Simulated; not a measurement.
# P4Si10, r2SCAN: a self-consistent calculation at fixed positions

Program: an electronic-structure code (development build), plane waves with its own PAW datasets. The cell is a known structure type with other elements put in, at an estimated volume. It was generated, and needn't be a real material.

## Input

Lengths are in Å, energies in eV and positions fractional. Keys for the starting density, mixing and convergence are left out.

```yaml
crystal:
  lattice:
    - [0.0, 4.668693, 3.029041]
    - [0.0, -4.668693, 3.029041]
    - [9.385713, 0.0, -3.029041]
  atoms:
    - { symbol: P, position: [0.34417, 0.00537, 0.34954] }
    - { symbol: P, position: [0.65583, 0.99463, 0.65046] }
    - { symbol: P, position: [0.74463, 0.90583, 0.15046] }
    - { symbol: P, position: [0.75537, 0.59417, 0.84954] }
    - { symbol: Si, position: [0.51308, 0.34308, 0.38796] }
    - { symbol: Si, position: [0.95512, 0.12512, 0.61204] }
    - { symbol: Si, position: [0.87512, 0.20512, 0.11204] }
    - { symbol: Si, position: [0.09308, 0.76308, 0.88796] }
    - { symbol: Si, position: [0.45859, 0.81943, 0.22682] }
    - { symbol: Si, position: [0.59261, 0.23177, 0.77318] }
    - { symbol: Si, position: [0.98177, 0.84261, 0.27318] }
    - { symbol: Si, position: [0.56943, 0.70859, 0.72682] }
    - { symbol: Si, position: [0.3566, 0.8566, 0.5] }
    - { symbol: Si, position: [0.6066, 0.6066, 0.0] }
kpoints:
  mp_grid: { grid: [4, 4, 2], shift: [0.0, 0.0, 0.0] }
magnetization:
  spin_polarized: false
scf:
  occupations: { method: fermi_dirac, width: 0.0565 }
  lower_state_search: "off"
hamiltonian:
  pseudopotentials: { kind: paw }
  xc: r2scan
basis:
  ecutwfc: 500
```

## Result

- Free energy: -9367.4224 eV per cell, -669.1016 eV per atom (its zero depends on the PAW datasets)
- Energy extrapolated to zero smearing: -9367.3776 eV per cell
- Valence electrons: 60
- k-points at the start of the run: 14
- Spin: not polarised

Electrons near each atom are the smooth valence density's integral over a sphere (radii in Å: P 1.39, Si 1.40). The spheres may overlap, only waves up to 11 Å⁻¹ are summed, and the values aren't ionic charges.

| Atom | Electrons |
|---|---|
| P 1 | 6.96 |
| P 2 | 6.96 |
| P 3 | 6.96 |
| P 4 | 6.96 |
| Si 5 | 3.87 |
| Si 6 | 3.87 |
| Si 7 | 3.87 |
| Si 8 | 3.87 |
| Si 9 | 4.55 |
| Si 10 | 4.54 |
| Si 11 | 4.54 |
| Si 12 | 4.55 |
| Si 13 | 4.51 |
| Si 14 | 4.51 |

Long-wave Fourier components of the smooth valence density, as its integral over the cell times exp(-iG·r), in electrons:

| h k l | d, Å | Re | Im |
|---|---|---|---|
| 0 1 0 | 4.905 | 9.83 | 7.82 |
| 0 1 -1 | 4.905 | -7.82 | 9.82 |
| 1 0 0 | 4.905 | -7.82 | 9.83 |
| 1 0 -1 | 4.905 | 9.82 | 7.82 |
| 0 0 2 | 4.693 | -6.84 | 0.00 |
| 1 -1 1 | 4.180 | 4.12 | 0.01 |
| 1 -1 -1 | 4.180 | 4.12 | -0.01 |
| 0 1 1 | 3.945 | -5.00 | -1.37 |
| 0 1 -2 | 3.945 | -1.37 | 5.00 |
| 1 0 1 | 3.945 | -1.37 | 5.00 |
| 1 0 -2 | 3.945 | -5.00 | -1.37 |
| 1 -1 2 | 3.310 | 13.3 | 0.00 |
| 1 -1 -2 | 3.310 | -13.3 | 0.00 |
| 0 1 2 | 3.020 | -3.40 | -5.74 |

This state isn't known to be the ground state.
